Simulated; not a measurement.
# O3Cl2Rb2, a composed functional: a self-consistent calculation at fixed positions

Program: an electronic-structure code (development build), plane waves with its own PAW datasets. The cell is a known structure type with other elements put in, at an estimated volume. It was generated, and needn't be a real material.

## Input

Lengths are in Å, energies in eV and positions fractional. Keys for the starting density, mixing and convergence are left out.

```yaml
crystal:
  lattice:
    - [3.087929, 5.348449, 0.0]
    - [-3.087929, 5.348449, 0.0]
    - [0.0, -3.565629, 5.107991]
  atoms:
    - { symbol: O, position: [0.0, 0.0, 0.5] }
    - { symbol: O, position: [0.5, 0.0, 0.5] }
    - { symbol: O, position: [0.0, 0.5, 0.5] }
    - { symbol: Cl, position: [0.2351, 0.2351, 0.7053] }
    - { symbol: Cl, position: [0.7649, 0.7649, 0.2947] }
    - { symbol: Rb, position: [0.0, 0.0, 0.0] }
    - { symbol: Rb, position: [0.5, 0.5, 0.5] }
kpoints:
  mp_grid: { grid: [4, 4, 4], shift: [0.0, 0.0, 0.5] }
magnetization:
  spin_polarized: false
scf:
  occupations: { method: fermi_dirac, width: 0.0199 }
  lower_state_search: "off"
hamiltonian:
  pseudopotentials: { kind: paw }
  xc: { exchange: rpw86, correlation: lyp }
basis:
  ecutwfc: 420
```

## Result

- Free energy: -10517.0078 eV per cell, -1502.4297 eV per atom (its zero depends on the PAW datasets)
- Energy extrapolated to zero smearing: -10517.0078 eV per cell
- Valence electrons: 50
- k-points at the start of the run: 10
- Spin: not polarised

Electrons near each atom are the smooth valence density's integral over a sphere (radii in Å: O 0.95, Cl 1.28, Rb 1.40). The spheres may overlap, only waves up to 11 Å⁻¹ are summed, and the values aren't ionic charges.

| Atom | Electrons |
|---|---|
| O 1 | 5.39 |
| O 2 | 5.39 |
| O 3 | 5.39 |
| Cl 4 | 6.09 |
| Cl 5 | 6.09 |
| Rb 6 | 7.42 |
| Rb 7 | 7.42 |

Long-wave Fourier components of the smooth valence density, as its integral over the cell times exp(-iG·r), in electrons:

| h k l | d, Å | Re | Im |
|---|---|---|---|
| 0 0 1 | 5.108 | -19.6 | 0.00 |
| 0 1 0 | 5.050 | 6.53 | 0.00 |
| 1 0 0 | 5.050 | 6.53 | 0.00 |
| 1 1 -1 | 5.050 | 6.53 | 0.00 |
| 0 1 -1 | 4.386 | -2.96 | 0.00 |
| 1 0 -1 | 4.386 | -2.96 | 0.00 |
| 1 1 0 | 4.386 | -2.96 | 0.00 |
| 0 1 1 | 3.115 | 10.8 | 0.00 |
| 1 0 1 | 3.115 | 10.8 | 0.00 |
| 1 1 -2 | 3.115 | 10.8 | 0.00 |
| 1 -1 0 | 3.088 | 11.1 | 0.00 |
| 1 2 -1 | 3.088 | 11.1 | 0.00 |
| 2 1 -1 | 3.088 | 11.1 | 0.00 |
| 0 1 -2 | 2.659 | 6.01 | 0.00 |

This state isn't known to be the ground state.
